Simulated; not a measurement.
# La2Ga6Ni2, a composed functional: a self-consistent calculation at fixed positions

Program: an electronic-structure code (development build), plane waves with its own PAW datasets. The cell is a known structure type with other elements put in, then strained and with its atoms displaced. It was generated, and needn't be a real material.

## Input

Lengths are in Å, energies in eV and positions fractional. Keys for the starting density, mixing and convergence are left out.

```yaml
crystal:
  lattice:
    - [3.181065, 1.836738, 4.888799]
    - [-3.2543, 1.902084, 4.910844]
    - [0.019974, -3.605781, 4.852133]
  atoms:
    - { symbol: La, position: [0.273184, 0.214674, 0.27508] }
    - { symbol: La, position: [0.717704, 0.742462, 0.786576] }
    - { symbol: Ga, position: [0.7249, 0.748872, 0.279416] }
    - { symbol: Ga, position: [0.252401, 0.708544, 0.795782] }
    - { symbol: Ga, position: [0.784359, 0.261603, 0.706993] }
    - { symbol: Ga, position: [0.295595, 0.184973, 0.757538] }
    - { symbol: Ga, position: [0.739493, 0.281738, 0.198374] }
    - { symbol: Ga, position: [0.212821, 0.75175, 0.301824] }
    - { symbol: Ni, position: [0.985278, 0.007356, 0.008661] }
    - { symbol: Ni, position: [0.499746, 0.523123, 0.473748] }
kpoints:
  mp_grid: { grid: [4, 4, 4], shift: [0.0, 0.5, 0.0] }
magnetization:
  spin_polarized: false
scf:
  occupations: { method: fermi_dirac }
  lower_state_search: "off"
hamiltonian:
  pseudopotentials: { kind: paw }
  xc: { exchange: r2scan, correlation: pbesol }
basis:
  ecutwfc: 500
```

## Result

- Free energy: -47023.4244 eV per cell, -4702.3424 eV per atom (its zero depends on the PAW datasets)
- Energy extrapolated to zero smearing: -47023.3534 eV per cell
- Valence electrons: 136
- k-points at the start of the run: 32
- Spin: not polarised

Electrons near each atom are the smooth valence density's integral over a sphere (radii in Å: La 1.40, Ga 1.40, Ni 1.38). The spheres may overlap, only waves up to 11 Å⁻¹ are summed, and the values aren't ionic charges.

| Atom | Electrons |
|---|---|
| La 1 | 8.38 |
| La 2 | 8.45 |
| Ga 3 | 12.64 |
| Ga 4 | 12.30 |
| Ga 5 | 12.29 |
| Ga 6 | 12.34 |
| Ga 7 | 12.58 |
| Ga 8 | 12.48 |
| Ni 9 | 18.51 |
| Ni 10 | 18.67 |

Long-wave Fourier components of the smooth valence density, as its integral over the cell times exp(-iG·r), in electrons:

| h k l | d, Å | Re | Im |
|---|---|---|---|
| 0 1 0 | 5.255 | 0.06 | 2.60 |
| 1 0 0 | 5.153 | -3.58 | 1.74 |
| 0 0 1 | 5.098 | -0.62 | -3.16 |
| 1 1 1 | 4.883 | 3.45 | -0.23 |
| 1 1 0 | 4.422 | 38.9 | -6.30 |
| 1 0 1 | 4.416 | 38.0 | 2.87 |
| 0 1 1 | 4.391 | 38.2 | -1.07 |
| 1 -1 0 | 3.217 | 16.5 | -2.34 |
| 0 1 -1 | 3.202 | 16.6 | -6.88 |
| 1 0 -1 | 3.147 | 16.1 | 1.18 |
| 1 2 1 | 3.086 | 18.6 | -9.65 |
| 2 1 1 | 3.053 | 17.4 | 4.90 |
| 1 1 2 | 3.019 | 19.3 | -1.71 |
| 1 -1 1 | 2.741 | -2.92 | -4.90 |

This state isn't known to be the ground state.
